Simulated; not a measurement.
# O6Ca2Pt2, r2SCAN: a self-consistent calculation at fixed positions

Program: an electronic-structure code (development build), plane waves with its own PAW datasets. The cell matches entry 4343862 of the Crystallography Open Database, at 1.020 times its volume per atom.

## Input

Lengths are in Å, energies in eV and positions fractional. Keys for the starting density, mixing and convergence are left out.

```yaml
crystal:
  lattice:
    - [3.143911, 0.0, 0.0]
    - [1.571956, -4.988865, 0.0]
    - [0.0, 0.0, -7.394614]
  atoms:
    - { symbol: O, position: [0.916, 0.168, 0.75] }
    - { symbol: O, position: [0.084, 0.832, 0.25] }
    - { symbol: Ca, position: [0.2508, 0.4984, 0.75] }
    - { symbol: Ca, position: [0.7492, 0.5016, 0.25] }
    - { symbol: O, position: [0.6245, 0.751, 0.9553] }
    - { symbol: O, position: [0.3755, 0.249, 0.4553] }
    - { symbol: O, position: [0.3755, 0.249, 0.0447] }
    - { symbol: O, position: [0.6245, 0.751, 0.5447] }
    - { symbol: Pt, position: [0.0, 0.0, 0.0] }
    - { symbol: Pt, position: [0.0, 0.0, 0.5] }
kpoints:
  mp_grid: { grid: [6, 4, 3], shift: [0.5, 0.0, 0.0] }
magnetization:
  spin_polarized: false
scf:
  occupations: { method: fermi_dirac, width: 0.0132 }
  lower_state_search: "off"
hamiltonian:
  pseudopotentials: { kind: paw }
  xc: r2scan
basis:
  ecutwfc: 500
```

## Result

- Free energy: -32130.6946 eV per cell, -3213.0695 eV per atom (its zero depends on the PAW datasets)
- Energy extrapolated to zero smearing: -32130.6946 eV per cell
- Valence electrons: 92
- k-points at the start of the run: 24
- Spin: not polarised

Electrons near each atom are the smooth valence density's integral over a sphere (radii in Å: O 0.95, Ca 1.40, Pt 1.40). The spheres may overlap, only waves up to 11 Å⁻¹ are summed, and the values aren't ionic charges.

| Atom | Electrons |
|---|---|
| O 1 | 5.75 |
| O 2 | 5.75 |
| Ca 3 | 8.60 |
| Ca 4 | 8.60 |
| O 5 | 5.71 |
| O 6 | 5.71 |
| O 7 | 5.71 |
| O 8 | 5.71 |
| Pt 9 | 17.41 |
| Pt 10 | 17.41 |

Long-wave Fourier components of the smooth valence density, as its integral over the cell times exp(-iG·r), in electrons:

| h k l | d, Å | Re | Im |
|---|---|---|---|
| 0 1 0 | 4.989 | 19.2 | 0.00 |
| 0 1 1 | 4.136 | 3.49 | 0.00 |
| 0 1 -1 | 4.136 | -3.49 | 0.00 |
| 0 0 2 | 3.697 | 18.6 | 0.00 |
| 1 0 0 | 2.999 | 16.2 | 0.00 |
| 1 1 0 | 2.999 | 16.2 | 0.00 |
| 0 1 2 | 2.970 | 27.9 | 0.00 |
| 0 1 -2 | 2.970 | 27.9 | 0.00 |
| 1 0 1 | 2.779 | 2.92 | 0.00 |
| 1 0 -1 | 2.779 | -2.92 | 0.00 |
| 1 1 1 | 2.779 | -2.92 | 0.00 |
| 1 1 -1 | 2.779 | 2.92 | 0.00 |
| 0 2 0 | 2.494 | 7.38 | 0.00 |
| 0 2 1 | 2.364 | 6.02 | 0.00 |

This state isn't known to be the ground state.
